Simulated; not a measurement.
# TaCuN2, PBE: a self-consistent calculation at fixed positions

Program: an electronic-structure code (development build), plane waves with its own PAW datasets. The cell is strained, with displaced atoms. It was generated, and needn't be a real material.

## Input

Lengths are in Å, energies in eV and positions fractional. Keys for the starting density, mixing and convergence are left out.

```yaml
crystal:
  lattice:
    - [3.162781, -0.009357, 0.010139]
    - [-1.589494, 2.699402, -0.019484]
    - [0.024195, -1.827331, 6.008656]
  atoms:
    - { symbol: Ta, position: [0.508918, 0.018707, 0.499797] }
    - { symbol: Cu, position: [0.015806, 0.013451, 0.010319] }
    - { symbol: "N", position: [0.121235, 0.245359, 0.359793] }
    - { symbol: "N", position: [0.876631, 0.756614, 0.644218] }
kpoints:
  mp_grid: { grid: [7, 7, 3], shift: [0.5, 0.5, 0.0] }
magnetization:
  spin_polarized: false
scf:
  occupations: { method: fermi_dirac }
  lower_state_search: "off"
hamiltonian:
  pseudopotentials: { kind: paw }
  xc: pbe
basis:
  ecutwfc: 420
```

## Result

- Free energy: -17325.9435 eV per cell, -4331.4859 eV per atom (its zero depends on the PAW datasets)
- Energy extrapolated to zero smearing: -17325.9432 eV per cell
- Valence electrons: 42
- k-points at the start of the run: 74
- Spin: not polarised

Electrons near each atom are the smooth valence density's integral over a sphere (radii in Å: Ta 1.40, Cu 1.40, N 1.02). The spheres may overlap, only waves up to 11 Å⁻¹ are summed, and the values aren't ionic charges.

| Atom | Electrons |
|---|---|
| Ta 1 | 12.19 |
| Cu 2 | 18.26 |
| N 3 | 5.20 |
| N 4 | 5.17 |

Long-wave Fourier components of the smooth valence density, as its integral over the cell times exp(-iG·r), in electrons:

| h k l | d, Å | Re | Im |
|---|---|---|---|
| 0 0 1 | 5.999 | 1.17 | -1.07 |
| 0 0 2 | 2.999 | 19.4 | -1.83 |
| 1 -1 0 | 2.699 | 12.7 | -0.50 |
| 1 0 0 | 2.690 | 12.6 | -1.01 |
| 0 1 -1 | 2.669 | 12.9 | 0.45 |
| 1 -1 1 | 2.624 | 19.6 | -0.74 |
| 1 0 -1 | 2.604 | 19.5 | -0.76 |
| 0 1 0 | 2.574 | 18.9 | -1.77 |
| 1 0 1 | 2.328 | 11.8 | -2.31 |
| 1 -1 -1 | 2.326 | 12.0 | 0.79 |
| 0 1 -2 | 2.322 | 12.0 | -0.08 |
| 1 -1 2 | 2.189 | 3.79 | -1.98 |
| 1 0 -2 | 2.170 | 3.97 | 0.48 |
| 0 1 1 | 2.146 | 4.12 | -1.27 |

This state isn't known to be the ground state.
